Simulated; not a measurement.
# RuC3H9, PBE: a self-consistent calculation at fixed positions

Program: an electronic-structure code (development build), plane waves with its own PAW datasets. The system is an isolated atom, molecule or cluster in a periodic box.

## Input

Lengths are in Å, energies in eV and positions fractional. Keys for the starting density, mixing and convergence are left out.

```yaml
crystal:
  lattice:
    - [11.350078, 0.0, 0.0]
    - [0.0, 10.98103, 0.0]
    - [0.0, 0.0, 12.60708]
  atoms:
    - { symbol: Ru, position: [0.501986395, 0.424664845, 0.486150528] }
    - { symbol: C, position: [0.401889014, 0.405980401, 0.638237479] }
    - { symbol: H, position: [0.34167337, 0.492143282, 0.653062407] }
    - { symbol: H, position: [0.333777338, 0.332143365, 0.634121319] }
    - { symbol: H, position: [0.455887658, 0.400700637, 0.710696181] }
    - { symbol: C, position: [0.613864704, 0.597866887, 0.508286371] }
    - { symbol: H, position: [0.556991765, 0.667856635, 0.518261243] }
    - { symbol: H, position: [0.678656283, 0.583582327, 0.568841229] }
    - { symbol: H, position: [0.657556928, 0.603031524, 0.433661603] }
    - { symbol: C, position: [0.374695263, 0.459154743, 0.36059874] }
    - { symbol: H, position: [0.323858123, 0.542632086, 0.375919166] }
    - { symbol: H, position: [0.41753109, 0.471460018, 0.289303819] }
    - { symbol: H, position: [0.321343717, 0.384978011, 0.352585824] }
kpoints:
  mp_grid: { grid: [1, 1, 1], shift: [0.0, 0.0, 0.0] }
magnetization:
  spin_polarized: false
scf:
  occupations: { method: fermi_dirac }
  lower_state_search: "off"
hamiltonian:
  pseudopotentials: { kind: paw }
  xc: pbe
basis:
  ecutwfc: 420
```

## Result

- Free energy: -6770.3795 eV per cell, -520.7984 eV per atom (its zero depends on the PAW datasets)
- Energy extrapolated to zero smearing: -6770.2527 eV per cell
- Valence electrons: 37
- k-points at the start of the run: 1
- Spin: not polarised

Electrons near each atom are the smooth valence density's integral over a sphere (radii in Å: Ru 1.40, C 1.06, H 0.66). The spheres may overlap, only waves up to 11 Å⁻¹ are summed, and the values aren't ionic charges.

| Atom | Electrons |
|---|---|
| Ru 1 | 14.81 |
| C 2 | 4.18 |
| H 3 | 0.77 |
| H 4 | 0.83 |
| H 5 | 0.85 |
| C 6 | 4.43 |
| H 7 | 0.97 |
| H 8 | 0.89 |
| H 9 | 0.90 |
| C 10 | 4.49 |
| H 11 | 0.86 |
| H 12 | 0.95 |
| H 13 | 0.96 |

Long-wave Fourier components of the smooth valence density, as its integral over the cell times exp(-iG·r), in electrons:

| h k l | d, Å | Re | Im |
|---|---|---|---|
| 0 0 1 | 12.607 | -30.0 | -0.94 |
| 1 0 0 | 11.350 | -29.7 | -4.40 |
| 0 1 0 | 10.981 | -30.6 | -7.94 |
| 1 0 1 | 8.435 | 23.9 | 1.44 |
| 1 0 -1 | 8.435 | 25.4 | 0.44 |
| 0 1 1 | 8.280 | 25.6 | 7.20 |
| 0 1 -1 | 8.280 | 24.0 | 4.14 |
| 1 1 0 | 7.892 | 19.0 | 11.4 |
| 1 -1 0 | 7.892 | 30.4 | -3.37 |
| 1 1 1 | 6.689 | -15.7 | -8.55 |
| 1 1 -1 | 6.689 | -16.7 | -4.98 |
| 1 -1 1 | 6.689 | -23.0 | 4.43 |
| 1 -1 -1 | 6.689 | -26.4 | 4.72 |
| 0 0 2 | 6.303 | 16.0 | 1.82 |

This state isn't known to be the ground state.
